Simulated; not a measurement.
# NiMn3NSi4Re4La2, PBE: a self-consistent calculation at fixed positions

Program: an electronic-structure code (development build), plane waves with its own PAW datasets. The cell is a stack of two films. It was generated, and needn't be a real material.

## Input

Lengths are in Å, energies in eV and positions fractional. Keys for the starting density, mixing and convergence are left out.

```yaml
crystal:
  lattice:
    - [3.996742, 0.000778, 0.025174]
    - [0.000787, 4.026918, -0.002968]
    - [0.093437, -0.010895, 14.706549]
  atoms:
    - { symbol: Ni, position: [0.476505, 0.305794, 0.180108] }
    - { symbol: Mn, position: [0.451702, 0.829721, 0.056455] }
    - { symbol: Mn, position: [0.938057, 0.327623, 0.064363] }
    - { symbol: Mn, position: [0.957593, 0.770517, 0.177984] }
    - { symbol: "N", position: [0.959482, 0.778802, 0.042323] }
    - { symbol: Si, position: [0.614599, 0.593214, 0.480589] }
    - { symbol: Si, position: [0.552272, 0.133684, 0.7713] }
    - { symbol: Re, position: [0.047966, 0.11717, 0.668572] }
    - { symbol: Re, position: [0.054944, 0.601626, 0.564436] }
    - { symbol: Re, position: [0.57036, 0.617901, 0.678341] }
    - { symbol: Re, position: [0.57219, 0.118524, 0.574607] }
    - { symbol: La, position: [0.057523, 0.082208, 0.37854] }
    - { symbol: La, position: [0.06281, 0.586596, 0.856331] }
    - { symbol: Si, position: [0.55635, 0.585464, 0.28484] }
    - { symbol: Si, position: [0.551606, 0.092909, 0.954112] }
kpoints:
  mp_grid: { grid: [5, 5, 2], shift: [0.5, 0.0, 0.5] }
magnetization:
  spin_polarized: false
scf:
  occupations: { method: fermi_dirac, width: 0.0783 }
  lower_state_search: "off"
hamiltonian:
  pseudopotentials: { kind: paw }
  xc: pbe
basis:
  ecutwfc: 420
```

## Result

- Free energy: -76435.0415 eV per cell, -5095.6694 eV per atom (its zero depends on the PAW datasets)
- Energy extrapolated to zero smearing: -76434.9087 eV per cell
- Valence electrons: 166
- k-points at the start of the run: 25
- Spin: not polarised

Electrons near each atom are the smooth valence density's integral over a sphere (radii in Å: Ni 1.38, Mn 1.40, N 1.02, Si 1.40, Re 1.40, La 1.40). The spheres may overlap, only waves up to 11 Å⁻¹ are summed, and the values aren't ionic charges.

| Atom | Electrons |
|---|---|
| Ni 1 | 17.85 |
| Mn 2 | 15.26 |
| Mn 3 | 14.96 |
| Mn 4 | 14.66 |
| N 5 | 4.95 |
| Si 6 | 4.26 |
| Si 7 | 3.99 |
| Re 8 | 14.38 |
| Re 9 | 14.37 |
| Re 10 | 14.26 |
| Re 11 | 14.45 |
| La 12 | 8.26 |
| La 13 | 8.32 |
| Si 14 | 3.88 |
| Si 15 | 4.14 |

Long-wave Fourier components of the smooth valence density, as its integral over the cell times exp(-iG·r), in electrons:

| h k l | d, Å | Re | Im |
|---|---|---|---|
| 0 0 1 | 14.706 | 4.63 | -1.67 |
| 0 0 2 | 7.353 | 4.69 | -65.7 |
| 0 0 3 | 4.902 | 0.83 | -1.65 |
| 0 1 0 | 4.027 | -3.93 | 0.32 |
| 1 0 0 | 3.997 | 5.01 | 4.21 |
| 0 1 -1 | 3.885 | -0.50 | 5.97 |
| 0 1 1 | 3.882 | -6.10 | 4.81 |
| 1 0 1 | 3.869 | -0.50 | 2.06 |
| 1 0 -1 | 3.844 | -0.53 | -1.50 |
| 0 0 4 | 3.676 | -17.8 | -3.19 |
| 0 1 -2 | 3.534 | 6.25 | 2.48 |
| 1 0 2 | 3.530 | 12.6 | 7.54 |
| 0 1 2 | 3.530 | 2.26 | 7.15 |
| 1 0 -2 | 3.493 | -0.99 | -6.04 |

This state isn't known to be the ground state.
